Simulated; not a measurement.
# ZrRh3, PBE: a self-consistent calculation at fixed positions

Program: an electronic-structure code (development build), plane waves with its own PAW datasets. The cell matches entry 1539035 of the Crystallography Open Database, at 1.001 times its volume per atom.

## Input

Lengths are in Å, energies in eV and positions fractional. Keys for the starting density, mixing and convergence are left out.

```yaml
crystal:
  lattice:
    - [3.92160051, 0.0, 0.0]
    - [0.0, 3.92160051, 0.0]
    - [0.0, 0.0, 3.92160051]
  atoms:
    - { symbol: Zr, position: [0.0, 0.0, 0.0] }
    - { symbol: Rh, position: [0.0, 0.5, 0.5] }
    - { symbol: Rh, position: [0.5, 0.0, 0.5] }
    - { symbol: Rh, position: [0.5, 0.5, 0.0] }
kpoints:
  mp_grid: { grid: [5, 5, 5], shift: [0.0, 0.0, 0.0] }
magnetization:
  spin_polarized: true
scf:
  occupations: { method: cold, width: 0.0476 }
hamiltonian:
  pseudopotentials: { kind: paw }
  xc: pbe
basis:
  ecutwfc: 420
```

## Result

- Free energy: -23395.2318 eV per cell, -5848.8080 eV per atom (its zero depends on the PAW datasets)
- Energy extrapolated to zero smearing: -23395.2318 eV per cell
- Valence electrons: 63
- k-points at the start of the run: 10
- Spin: collinear
- Total spin moment of the cell: about 0.4 μB

Electrons near each atom are the smooth valence density's integral over a sphere (radii in Å: Zr 1.40, Rh 1.40). The spheres may overlap, only waves up to 11 Å⁻¹ are summed, and the values aren't ionic charges. The spin moments are the program's own, from other spheres that don't overlap.

| Atom | Electrons | Spin moment, μB |
|---|---|---|
| Zr 1 | 10.30 | 0.01 |
| Rh 2 | 16.42 | 0.11 |
| Rh 3 | 16.42 | 0.11 |
| Rh 4 | 16.42 | 0.11 |

Long-wave Fourier components of the smooth valence density, as its integral over the cell times exp(-iG·r), in electrons:

| h k l | d, Å | Re | Im |
|---|---|---|---|
| 0 0 1 | 3.922 | -5.14 | 0.00 |
| 0 1 0 | 3.922 | -5.14 | 0.00 |
| 1 0 0 | 3.922 | -5.14 | 0.00 |
| 0 1 1 | 2.773 | -4.60 | 0.00 |
| 0 1 -1 | 2.773 | -4.60 | 0.00 |
| 1 0 1 | 2.773 | -4.60 | 0.00 |
| 1 0 -1 | 2.773 | -4.60 | 0.00 |
| 1 1 0 | 2.773 | -4.60 | 0.00 |
| 1 -1 0 | 2.773 | -4.60 | 0.00 |
| 1 1 1 | 2.264 | 27.7 | 0.00 |
| 1 1 -1 | 2.264 | 27.7 | 0.00 |
| 1 -1 1 | 2.264 | 27.7 | 0.00 |
| 1 -1 -1 | 2.264 | 27.7 | 0.00 |
| 0 0 2 | 1.961 | 22.3 | 0.00 |

This state isn't known to be the ground state.
